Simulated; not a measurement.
# Br4Se4, r2SCAN: a self-consistent calculation at fixed positions

Program: an electronic-structure code (development build), plane waves with its own PAW datasets. The cell matches entry 7222752 of the Crystallography Open Database, at 1.017 times its volume per atom.

## Input

Lengths are in Å, energies in eV and positions fractional. Keys for the starting density, mixing and convergence are left out.

```yaml
crystal:
  lattice:
    - [-14.148946, 0.0, 0.0]
    - [0.0, -3.391161, 2.669584]
    - [0.0, 3.391161, 2.669584]
  atoms:
    - { symbol: Br, position: [0.83361, 0.9389, 0.0611] }
    - { symbol: Br, position: [0.16639, 0.0611, 0.9389] }
    - { symbol: Br, position: [0.66639, 0.4389, 0.5611] }
    - { symbol: Br, position: [0.33361, 0.5611, 0.4389] }
    - { symbol: Se, position: [0.94816, 0.1849, 0.4403] }
    - { symbol: Se, position: [0.05184, 0.4403, 0.1849] }
    - { symbol: Se, position: [0.55184, 0.6849, 0.9403] }
    - { symbol: Se, position: [0.44816, 0.9403, 0.6849] }
kpoints:
  mp_grid: { grid: [2, 4, 4], shift: [0.5, 0.5, 0.5] }
magnetization:
  spin_polarized: false
scf:
  occupations: { method: fermi_dirac }
  lower_state_search: "off"
hamiltonian:
  pseudopotentials: { kind: paw }
  xc: r2scan
basis:
  ecutwfc: 500
```

## Result

- Free energy: -33084.7373 eV per cell, -4135.5922 eV per atom (its zero depends on the PAW datasets)
- Energy extrapolated to zero smearing: -33084.7372 eV per cell
- Valence electrons: 92
- k-points at the start of the run: 6
- Spin: not polarised

Electrons near each atom are the smooth valence density's integral over a sphere (radii in Å: Br 1.40, Se 1.40). The spheres may overlap, only waves up to 11 Å⁻¹ are summed, and the values aren't ionic charges.

| Atom | Electrons |
|---|---|
| Br 1 | 6.04 |
| Br 2 | 6.04 |
| Br 3 | 6.04 |
| Br 4 | 6.04 |
| Se 5 | 14.96 |
| Se 6 | 14.96 |
| Se 7 | 14.96 |
| Se 8 | 14.96 |

Long-wave Fourier components of the smooth valence density, as its integral over the cell times exp(-iG·r), in electrons:

| h k l | d, Å | Re | Im |
|---|---|---|---|
| 2 0 0 | 7.074 | 34.8 | 0.00 |
| 1 0 1 | 4.022 | -4.89 | -30.4 |
| 1 0 -1 | 4.022 | -4.89 | 30.4 |
| 1 1 0 | 4.022 | -4.89 | -30.4 |
| 1 -1 0 | 4.022 | -4.89 | 30.4 |
| 2 0 1 | 3.608 | -3.14 | -19.0 |
| 2 0 -1 | 3.608 | 3.14 | -19.0 |
| 2 1 0 | 3.608 | 3.14 | 19.0 |
| 2 -1 0 | 3.608 | -3.14 | 19.0 |
| 4 0 0 | 3.537 | 5.12 | 0.00 |
| 0 1 -1 | 3.391 | 8.24 | 0.00 |
| 1 1 -1 | 3.298 | -22.4 | 0.00 |
| 1 -1 1 | 3.298 | 22.4 | 0.00 |
| 3 0 1 | 3.135 | -17.9 | -15.9 |

This state isn't known to be the ground state.
